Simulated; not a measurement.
# TeRu, RPBE: a self-consistent calculation at fixed positions

Program: an electronic-structure code (development build), plane waves with its own PAW datasets. The cell is a known structure type with other elements put in, at an estimated volume. It was generated, and needn't be a real material.

## Input

Lengths are in Å, energies in eV and positions fractional. Keys for the starting density, mixing and convergence are left out.

```yaml
crystal:
  lattice:
    - [3.51365652, 0.0, 0.0]
    - [0.0, 3.51365652, 0.0]
    - [0.0, 0.0, 3.92086873]
  atoms:
    - { symbol: Te, position: [0.5, 0.5, 0.5] }
    - { symbol: Ru, position: [0.0, 0.0, 0.0] }
kpoints:
  mp_grid: { grid: [5, 5, 5], shift: [0.5, 0.5, 0.5] }
magnetization:
  spin_polarized: false
scf:
  occupations: { method: fermi_dirac }
  lower_state_search: "off"
hamiltonian:
  pseudopotentials: { kind: paw }
  xc: rpbe
basis:
  ecutwfc: 420
```

## Result

- Free energy: -12873.1210 eV per cell, -6436.5605 eV per atom (its zero depends on the PAW datasets)
- Energy extrapolated to zero smearing: -12873.0638 eV per cell
- Valence electrons: 32
- k-points at the start of the run: 18
- Spin: not polarised

Electrons near each atom are the smooth valence density's integral over a sphere (radii in Å: Te 1.40, Ru 1.40). The spheres may overlap, only waves up to 11 Å⁻¹ are summed, and the values aren't ionic charges.

| Atom | Electrons |
|---|---|
| Te 1 | 13.87 |
| Ru 2 | 14.62 |

Long-wave Fourier components of the smooth valence density, as its integral over the cell times exp(-iG·r), in electrons:

| h k l | d, Å | Re | Im |
|---|---|---|---|
| 0 0 1 | 3.921 | 0.41 | 0.00 |
| 0 1 0 | 3.514 | 0.39 | 0.00 |
| 1 0 0 | 3.514 | 0.39 | 0.00 |
| 0 1 1 | 2.617 | 16.5 | 0.00 |
| 0 1 -1 | 2.617 | 16.5 | 0.00 |
| 1 0 1 | 2.617 | 16.5 | 0.00 |
| 1 0 -1 | 2.617 | 16.5 | 0.00 |
| 1 1 0 | 2.485 | 15.7 | 0.00 |
| 1 -1 0 | 2.485 | 15.7 | 0.00 |
| 1 1 1 | 2.099 | -0.10 | 0.00 |
| 1 1 -1 | 2.099 | -0.10 | 0.00 |
| 1 -1 1 | 2.099 | -0.10 | 0.00 |
| 1 -1 -1 | 2.099 | -0.10 | 0.00 |
| 0 0 2 | 1.960 | 11.4 | 0.00 |

This state isn't known to be the ground state.
